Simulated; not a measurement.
# KI, r2SCAN: a self-consistent calculation at fixed positions

Program: an electronic-structure code (development build), plane waves with its own PAW datasets. The cell is a known structure type with other elements put in, at an estimated volume. It was generated, and needn't be a real material.

## Input

Lengths are in Å, energies in eV and positions fractional. Keys for the starting density, mixing and convergence are left out.

```yaml
crystal:
  lattice:
    - [0.0, 3.57309, 3.57309]
    - [3.57309, 0.0, 3.57309]
    - [3.57309, 3.57309, 0.0]
  atoms:
    - { symbol: K, position: [0.0, 0.0, 0.0] }
    - { symbol: I, position: [0.5, 0.5, 0.5] }
kpoints:
  mp_grid: { grid: [4, 4, 4], shift: [0.0, 0.0, 0.0] }
magnetization:
  spin_polarized: false
scf:
  occupations: { method: cold, width: 0.1239 }
  lower_state_search: "off"
hamiltonian:
  pseudopotentials: { kind: paw }
  xc: r2scan
basis:
  ecutwfc: 500
```

## Result

- Free energy: -9073.9191 eV per cell, -4536.9595 eV per atom (its zero depends on the PAW datasets)
- Energy extrapolated to zero smearing: -9073.9191 eV per cell
- Valence electrons: 26
- k-points at the start of the run: 8
- Spin: not polarised

Electrons near each atom are the smooth valence density's integral over a sphere (radii in Å: K 1.40, I 1.40). The spheres may overlap, only waves up to 11 Å⁻¹ are summed, and the values aren't ionic charges.

| Atom | Electrons |
|---|---|
| K 1 | 7.81 |
| I 2 | 15.14 |

Long-wave Fourier components of the smooth valence density, as its integral over the cell times exp(-iG·r), in electrons:

| h k l | d, Å | Re | Im |
|---|---|---|---|
| 0 0 1 | 4.126 | -6.43 | 0.00 |
| 0 1 0 | 4.126 | -6.43 | 0.00 |
| 1 0 0 | 4.126 | -6.43 | 0.00 |
| 1 1 1 | 4.126 | -6.43 | 0.00 |
| 0 1 1 | 3.573 | 17.4 | 0.00 |
| 1 0 1 | 3.573 | 17.4 | 0.00 |
| 1 1 0 | 3.573 | 17.4 | 0.00 |
| 1 2 1 | 2.527 | 12.7 | 0.00 |
| 2 1 1 | 2.527 | 12.7 | 0.00 |
| 0 1 -1 | 2.527 | 12.7 | 0.00 |
| 1 0 -1 | 2.527 | 12.7 | 0.00 |
| 1 1 2 | 2.527 | 12.7 | 0.00 |
| 1 -1 0 | 2.527 | 12.7 | 0.00 |
| 0 1 2 | 2.155 | -3.69 | 0.00 |

This state isn't known to be the ground state.
